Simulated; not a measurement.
# As4Pa2, a composed functional: a self-consistent calculation at fixed positions

Program: an electronic-structure code (development build), plane waves with its own PAW datasets. The cell is strained, with displaced atoms. It was generated, and needn't be a real material.

## Input

Lengths are in Å, energies in eV and positions fractional. Keys for the starting density, mixing and convergence are left out.

```yaml
crystal:
  lattice:
    - [3.973518, 0.089956, 0.049]
    - [0.089956, 3.982706, 0.077543]
    - [0.100359, 0.15882, 8.255257]
  atoms:
    - { symbol: As, position: [0.987183, 0.551721, 0.360897] }
    - { symbol: As, position: [0.483835, 0.010843, 0.669104] }
    - { symbol: As, position: [0.01217, 0.021657, 0.012873] }
    - { symbol: As, position: [0.484811, 0.507209, 0.988726] }
    - { symbol: Pa, position: [0.976908, 0.479548, 0.725205] }
    - { symbol: Pa, position: [0.485825, 0.017451, 0.270255] }
kpoints:
  mp_grid: { grid: [3, 3, 2], shift: [0, 0, 0] }
magnetization:
  spin_polarized: false
scf:
  occupations: { method: fermi_dirac }
hamiltonian:
  pseudopotentials: { kind: paw }
  xc:
    exchange: pbe
    correlation: pbe
    exx: { coeff: 0.16, omega: 0.206 }
basis:
  ecutwfc: 420
```

## Result

The hybrid ran on the mesh above. Its free energy and density were then corrected to a 5×5×3 mesh, by adding the change that a PBE run showed between the two meshes.

- Free energy: -46729.3919 eV per cell, -7788.2320 eV per atom (its zero depends on the PAW datasets)
- Valence electrons: 86
- k-points at the start of the run: 10
- Spin: not polarised

Electrons near each atom are the smooth valence density's integral over a sphere (radii in Å: As 1.40, Pa 1.40). The spheres may overlap, only waves up to 11 Å⁻¹ are summed, and the values aren't ionic charges.

| Atom | Electrons |
|---|---|
| As 1 | 14.30 |
| As 2 | 14.33 |
| As 3 | 14.16 |
| As 4 | 14.15 |
| Pa 5 | 9.68 |
| Pa 6 | 9.65 |

Long-wave Fourier components of the smooth valence density, as its integral over the cell times exp(-iG·r), in electrons:

| h k l | d, Å | Re | Im |
|---|---|---|---|
| 0 0 1 | 8.249 | 9.03 | 1.33 |
| 0 0 2 | 4.125 | 1.14 | 0.94 |
| 0 1 0 | 3.978 | 0.49 | 0.22 |
| 1 0 0 | 3.970 | 0.02 | -1.85 |
| 0 1 1 | 3.637 | 4.93 | 1.39 |
| 1 0 1 | 3.610 | -1.65 | -10.0 |
| 1 0 -1 | 3.545 | -2.18 | 6.13 |
| 0 1 -1 | 3.531 | -1.96 | -7.14 |
| 0 1 2 | 2.919 | -7.79 | -18.4 |
| 1 0 2 | 2.894 | 2.14 | 11.3 |
| 1 1 0 | 2.874 | -8.29 | -0.60 |
| 1 0 -2 | 2.828 | 4.79 | -14.1 |
| 0 1 -2 | 2.810 | 0.30 | 17.8 |
| 1 1 1 | 2.752 | 33.2 | -3.87 |

This state isn't known to be the ground state.
